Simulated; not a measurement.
# Sr2F2Ag2Pt2, Hartree-Fock: a self-consistent calculation at fixed positions

Program: an electronic-structure code (development build), plane waves with its own PAW datasets. The cell is a known structure type with other elements put in, at an estimated volume. It was generated, and needn't be a real material.

## Input

Lengths are in Å, energies in eV and positions fractional. Keys for the starting density, mixing and convergence are left out.

```yaml
crystal:
  lattice:
    - [4.139947, 0.0, 0.0]
    - [0.0, 4.139947, 0.0]
    - [0.0, 0.0, 9.253696]
  atoms:
    - { symbol: Sr, position: [0.25, 0.25, 0.3424] }
    - { symbol: Sr, position: [0.75, 0.75, 0.6576] }
    - { symbol: F, position: [0.25, 0.75, 0.5] }
    - { symbol: F, position: [0.75, 0.25, 0.5] }
    - { symbol: Ag, position: [0.25, 0.75, 0.0] }
    - { symbol: Ag, position: [0.75, 0.25, 0.0] }
    - { symbol: Pt, position: [0.75, 0.75, 0.1642] }
    - { symbol: Pt, position: [0.25, 0.25, 0.8358] }
kpoints:
  mp_grid: { grid: [3, 3, 1], shift: [0, 0, 0] }
magnetization:
  spin_polarized: false
scf:
  occupations: { method: gaussian, width: 0.0794 }
hamiltonian:
  pseudopotentials: { kind: paw }
  xc: hf
basis:
  ecutwfc: 420
```

## Result

The hybrid ran on the mesh above. Its free energy and density were then corrected to a 4×4×2 mesh, by adding the change that a PBE run showed between the two meshes.

- Free energy: -48458.8027 eV per cell, -6057.3503 eV per atom (its zero depends on the PAW datasets)
- Valence electrons: 108
- k-points at the start of the run: 3
- Spin: not polarised

Electrons near each atom are the smooth valence density's integral over a sphere (radii in Å: Sr 1.40, F 0.96, Ag 1.40, Pt 1.40). The spheres may overlap, only waves up to 11 Å⁻¹ are summed, and the values aren't ionic charges.

| Atom | Electrons |
|---|---|
| Sr 1 | 7.93 |
| Sr 2 | 7.93 |
| F 3 | 6.85 |
| F 4 | 6.85 |
| Ag 5 | 18.38 |
| Ag 6 | 18.38 |
| Pt 7 | 17.32 |
| Pt 8 | 17.32 |

Long-wave Fourier components of the smooth valence density, as its integral over the cell times exp(-iG·r), in electrons:

| h k l | d, Å | Re | Im |
|---|---|---|---|
| 0 0 1 | 9.254 | 30.2 | 0.00 |
| 0 0 2 | 4.627 | 25.4 | 0.00 |
| 0 1 1 | 3.779 | 13.0 | 0.00 |
| 0 1 -1 | 3.779 | -13.0 | 0.00 |
| 1 0 1 | 3.779 | 13.0 | 0.00 |
| 1 0 -1 | 3.779 | -13.0 | 0.00 |
| 0 1 2 | 3.085 | 28.8 | 0.00 |
| 0 1 -2 | 3.085 | -28.8 | 0.00 |
| 1 0 2 | 3.085 | 28.8 | 0.00 |
| 1 0 -2 | 3.085 | -28.8 | 0.00 |
| 0 0 3 | 3.085 | 1.10 | 0.00 |
| 1 1 0 | 2.927 | 5.53 | 0.00 |
| 1 -1 0 | 2.927 | -5.53 | 0.00 |
| 1 1 1 | 2.791 | 7.38 | 0.00 |

This state isn't known to be the ground state.
